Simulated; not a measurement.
# O8TaRb3, r2SCAN: a self-consistent calculation at fixed positions

Program: an electronic-structure code (development build), plane waves with its own PAW datasets. The cell is strained, with displaced atoms. It was generated, and needn't be a real material.

## Input

Lengths are in Å, energies in eV and positions fractional. Keys for the starting density, mixing and convergence are left out.

```yaml
crystal:
  lattice:
    - [-3.571929, 3.679744, 4.005097]
    - [3.513127, -3.777489, 4.039165]
    - [3.527619, 3.733179, -4.090608]
  atoms:
    - { symbol: O, position: [0.343335, 0.343585, 0.271848] }
    - { symbol: O, position: [0.66411, 0.936995, 0.997977] }
    - { symbol: O, position: [0.079567, 0.077403, 0.733071] }
    - { symbol: O, position: [0.936778, 0.678246, 0.007877] }
    - { symbol: Ta, position: [0.987805, 0.995648, 0.993828] }
    - { symbol: Rb, position: [0.500562, 0.506041, 0.999846] }
    - { symbol: O, position: [0.272288, 0.26824, 0.428579] }
    - { symbol: O, position: [0.753047, 0.16756, 0.01996] }
    - { symbol: O, position: [0.850835, 0.858976, 0.577117] }
    - { symbol: O, position: [0.165509, 0.737327, 0.018705] }
    - { symbol: Rb, position: [0.741298, 0.252067, 0.503434] }
    - { symbol: Rb, position: [0.250481, 0.752482, 0.498728] }
kpoints:
  mp_grid: { grid: [4, 4, 4], shift: [0.0, 0.0, 0.5] }
magnetization:
  spin_polarized: false
scf:
  occupations: { method: gaussian, width: 0.2781 }
  lower_state_search: "off"
hamiltonian:
  pseudopotentials: { kind: paw }
  xc: r2scan
basis:
  ecutwfc: 500
```

## Result

- Free energy: -24322.7348 eV per cell, -2026.8946 eV per atom (its zero depends on the PAW datasets)
- Energy extrapolated to zero smearing: -24322.7348 eV per cell
- Valence electrons: 88
- k-points at the start of the run: 32
- Spin: not polarised

Electrons near each atom are the smooth valence density's integral over a sphere (radii in Å: O 0.95, Ta 1.40, Rb 1.40). The spheres may overlap, only waves up to 11 Å⁻¹ are summed, and the values aren't ionic charges.

| Atom | Electrons |
|---|---|
| O 1 | 5.68 |
| O 2 | 5.81 |
| O 3 | 5.78 |
| O 4 | 5.79 |
| Ta 5 | 11.15 |
| Rb 6 | 7.49 |
| O 7 | 5.65 |
| O 8 | 5.77 |
| O 9 | 5.76 |
| O 10 | 5.73 |
| Rb 11 | 7.48 |
| Rb 12 | 7.48 |

Long-wave Fourier components of the smooth valence density, as the integral over the cell of the density times exp(-iG·r), in electrons:

| h k l | d, Å | Re | Im |
|---|---|---|---|
| 0 1 -1 | 5.516 | 11.3 | 0.35 |
| 1 0 0 | 5.386 | 12.1 | 0.03 |
| 1 0 -1 | 5.336 | 12.6 | 0.82 |
| 0 1 0 | 5.258 | 12.6 | -0.09 |
| 1 -1 0 | 5.136 | 14.3 | 0.61 |
| 0 0 1 | 5.072 | 13.6 | -0.89 |
| 1 1 -1 | 4.021 | 0.90 | 0.69 |
| 1 -1 1 | 3.705 | 3.59 | 2.65 |
| 1 -1 -1 | 3.520 | 3.78 | -0.25 |
| 1 1 -2 | 3.193 | 14.3 | 18.4 |
| 0 2 -1 | 3.175 | 13.0 | -17.0 |
| 2 0 -1 | 3.157 | 13.1 | -14.3 |
| 1 1 0 | 3.110 | 15.4 | 16.6 |
| 1 -2 1 | 3.065 | -3.04 | 15.5 |

This state isn't known to be the ground state.
